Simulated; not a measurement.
# Bi2Cd2Se2S4, PBE: a self-consistent calculation at fixed positions

Program: an electronic-structure code (development build), plane waves with its own PAW datasets. The cell is a known structure type with other elements put in, at an estimated volume. It was generated, and needn't be a real material.

## Input

Lengths are in Å, energies in eV and positions fractional. Keys for the starting density, mixing and convergence are left out.

```yaml
crystal:
  lattice:
    - [0.0, 3.890385, 0.0]
    - [6.338117, -1.945193, 0.0]
    - [0.145286, 0.0, -9.4585]
  atoms:
    - { symbol: Bi, position: [0.28679, 0.57358, 0.31286] }
    - { symbol: Bi, position: [0.71321, 0.42642, 0.68714] }
    - { symbol: Cd, position: [0.0, 0.0, 0.5] }
    - { symbol: Cd, position: [0.0, 0.0, 0.0] }
    - { symbol: Se, position: [0.36088, 0.72176, 0.9234] }
    - { symbol: Se, position: [0.63912, 0.27824, 0.0766] }
    - { symbol: S, position: [0.92128, 0.84256, 0.25835] }
    - { symbol: S, position: [0.07872, 0.15744, 0.74165] }
    - { symbol: S, position: [0.35803, 0.71606, 0.55798] }
    - { symbol: S, position: [0.64197, 0.28394, 0.44202] }
kpoints:
  mp_grid: { grid: [5, 3, 2], shift: [0.5, 0.5, 0.0] }
magnetization:
  spin_polarized: false
scf:
  occupations: { method: fermi_dirac }
  lower_state_search: "off"
hamiltonian:
  pseudopotentials: { kind: paw }
  xc: pbe
basis:
  ecutwfc: 420
```

## Result

- Free energy: -55850.3062 eV per cell, -5585.0306 eV per atom (its zero depends on the PAW datasets)
- Energy extrapolated to zero smearing: -55850.2040 eV per cell
- Valence electrons: 126
- k-points at the start of the run: 16
- Spin: not polarised

Electrons near each atom are the smooth valence density's integral over a sphere (radii in Å: Bi 1.40, Cd 1.40, Se 1.40, S 1.32). The spheres may overlap, only waves up to 11 Å⁻¹ are summed, and the values aren't ionic charges.

| Atom | Electrons |
|---|---|
| Bi 1 | 12.76 |
| Bi 2 | 12.76 |
| Cd 3 | 18.80 |
| Cd 4 | 18.75 |
| Se 5 | 14.80 |
| Se 6 | 14.80 |
| S 7 | 5.38 |
| S 8 | 5.38 |
| S 9 | 5.38 |
| S 10 | 5.38 |

Long-wave Fourier components of the smooth valence density, as its integral over the cell times exp(-iG·r), in electrons:

| h k l | d, Å | Re | Im |
|---|---|---|---|
| 0 0 1 | 9.459 | 5.61 | 0.00 |
| 0 1 0 | 6.337 | 11.7 | 0.00 |
| 0 1 1 | 5.303 | 6.70 | 0.00 |
| 0 1 -1 | 5.228 | 3.84 | 0.00 |
| 0 0 2 | 4.729 | 31.0 | 0.00 |
| 0 1 2 | 3.818 | 13.2 | 0.00 |
| 0 1 -2 | 3.763 | 57.0 | 0.00 |
| 1 0 0 | 3.719 | 12.0 | 0.00 |
| 1 -1 0 | 3.719 | 12.0 | 0.00 |
| 1 0 1 | 3.466 | -11.2 | 0.00 |
| 1 -1 -1 | 3.466 | -11.2 | 0.00 |
| 1 0 -1 | 3.456 | -5.53 | 0.00 |
| 1 -1 1 | 3.456 | -5.53 | 0.00 |
| 0 2 0 | 3.169 | 9.16 | 0.00 |

This state isn't known to be the ground state.
